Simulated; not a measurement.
# PtClS2, PBE: a self-consistent calculation at fixed positions

Program: an electronic-structure code (development build), plane waves with its own PAW datasets. The system is an isolated atom, molecule or cluster in a periodic box.

## Input

Lengths are in Å, energies in eV and positions fractional. Keys for the starting density, mixing and convergence are left out.

```yaml
crystal:
  lattice:
    - [14.021921, 0.0, 0.0]
    - [0.0, 13.611086, 0.0]
    - [0.0, 0.0, 12.216167]
  atoms:
    - { symbol: Pt, position: [0.475647753, 0.509492587, 0.559720065] }
    - { symbol: Cl, position: [0.616419654, 0.436994049, 0.505344458] }
    - { symbol: S, position: [0.383580346, 0.395158283, 0.546275977] }
    - { symbol: S, position: [0.438786751, 0.604841717, 0.440279935] }
kpoints:
  mp_grid: { grid: [1, 1, 1], shift: [0.0, 0.0, 0.0] }
magnetization:
  spin_polarized: true
scf:
  occupations: { method: gaussian, width: 0.0264 }
hamiltonian:
  pseudopotentials: { kind: paw }
  xc: pbe
basis:
  ecutwfc: 420
```

## Result

- Free energy: -15403.6430 eV per cell, -3850.9107 eV per atom (its zero depends on the PAW datasets)
- Energy extrapolated to zero smearing: -15403.6430 eV per cell
- Valence electrons: 37
- k-points at the start of the run: 1
- Spin: collinear
- Total spin moment of the cell: about 1.0 μB

Electrons near each atom are the smooth valence density's integral over a sphere (radii in Å: Pt 1.40, Cl 1.28, S 1.32). The spheres may overlap, only waves up to 11 Å⁻¹ are summed, and the values aren't ionic charges. The spin moments are the program's own, from other spheres that don't overlap.

| Atom | Electrons | Spin moment, μB |
|---|---|---|
| Pt 1 | 17.43 | 0.17 |
| Cl 2 | 6.15 | -0.01 |
| S 3 | 5.44 | 0.21 |
| S 4 | 5.47 | 0.17 |

Long-wave Fourier components of the smooth valence density, as its integral over the cell times exp(-iG·r), in electrons:

| h k l | d, Å | Re | Im |
|---|---|---|---|
| 1 0 0 | 14.022 | -31.9 | -4.09 |
| 0 1 0 | 13.611 | -32.8 | -1.61 |
| 0 0 1 | 12.216 | -33.6 | 6.10 |
| 1 1 0 | 9.767 | 29.4 | 3.38 |
| 1 -1 0 | 9.767 | 27.7 | 2.77 |
| 1 0 1 | 9.211 | 30.0 | -2.15 |
| 1 0 -1 | 9.211 | 27.9 | 8.96 |
| 0 1 1 | 9.091 | 31.6 | -4.32 |
| 0 1 -1 | 9.091 | 27.9 | 7.64 |
| 1 1 1 | 7.628 | -29.2 | 1.63 |
| 1 1 -1 | 7.628 | -24.3 | -7.56 |
| 1 -1 1 | 7.628 | -24.6 | 4.34 |
| 1 -1 -1 | 7.628 | -25.5 | -8.51 |
| 2 0 0 | 7.011 | 20.2 | 7.35 |

This state isn't known to be the ground state.
